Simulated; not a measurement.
# Sc, PBE: a self-consistent calculation at fixed positions

Program: an electronic-structure code (development build), plane waves with its own PAW datasets. The system is an isolated atom, molecule or cluster in a periodic box.

## Input

Lengths are in Å, energies in eV and positions fractional. Keys for the starting density, mixing and convergence are left out.

```yaml
crystal:
  lattice:
    - [7.60558, 0.0, 0.0]
    - [0.0, 7.105118, 0.0]
    - [0.0, 0.0, 8.658831]
  atoms:
    - { symbol: Sc, position: [0.987154, 0.510319, 0.830439] }
kpoints:
  mp_grid: { grid: [1, 1, 1], shift: [0.0, 0.0, 0.0] }
magnetization:
  spin_polarized: false
scf:
  occupations: { method: fermi_dirac }
  lower_state_search: "off"
hamiltonian:
  pseudopotentials: { kind: paw }
  xc: pbe
basis:
  ecutwfc: 420
```

## Result

- Free energy: -2131.8372 eV per cell, -2131.8372 eV per atom (its zero depends on the PAW datasets)
- Energy extrapolated to zero smearing: -2131.6753 eV per cell
- Valence electrons: 11
- k-points at the start of the run: 1
- Spin: not polarised

Electrons near each atom are the smooth valence density's integral over a sphere (radii in Å: Sc 1.40). The spheres may overlap, only waves up to 11 Å⁻¹ are summed, and the values aren't ionic charges.

| Atom | Electrons |
|---|---|
| Sc 1 | 9.17 |

Long-wave Fourier components of the smooth valence density, as its integral over the cell times exp(-iG·r), in electrons:

| h k l | d, Å | Re | Im |
|---|---|---|---|
| 0 0 1 | 8.659 | 4.81 | 8.69 |
| 1 0 0 | 7.606 | 9.60 | 0.78 |
| 0 1 0 | 7.105 | -9.41 | 0.61 |
| 1 0 1 | 5.714 | 3.66 | 8.08 |
| 1 0 -1 | 5.714 | 4.91 | -7.39 |
| 0 1 1 | 5.493 | -4.71 | -7.34 |
| 0 1 -1 | 5.493 | -3.72 | 7.89 |
| 1 1 0 | 5.192 | -8.52 | -0.14 |
| 1 -1 0 | 5.192 | -8.43 | -1.24 |
| 1 1 1 | 4.453 | -3.75 | -7.04 |
| 1 1 -1 | 4.453 | -3.97 | 6.92 |
| 1 -1 1 | 4.453 | -2.81 | -7.47 |
| 1 -1 -1 | 4.453 | -4.83 | 6.35 |
| 0 0 2 | 4.329 | -4.21 | 6.72 |

This state isn't known to be the ground state.
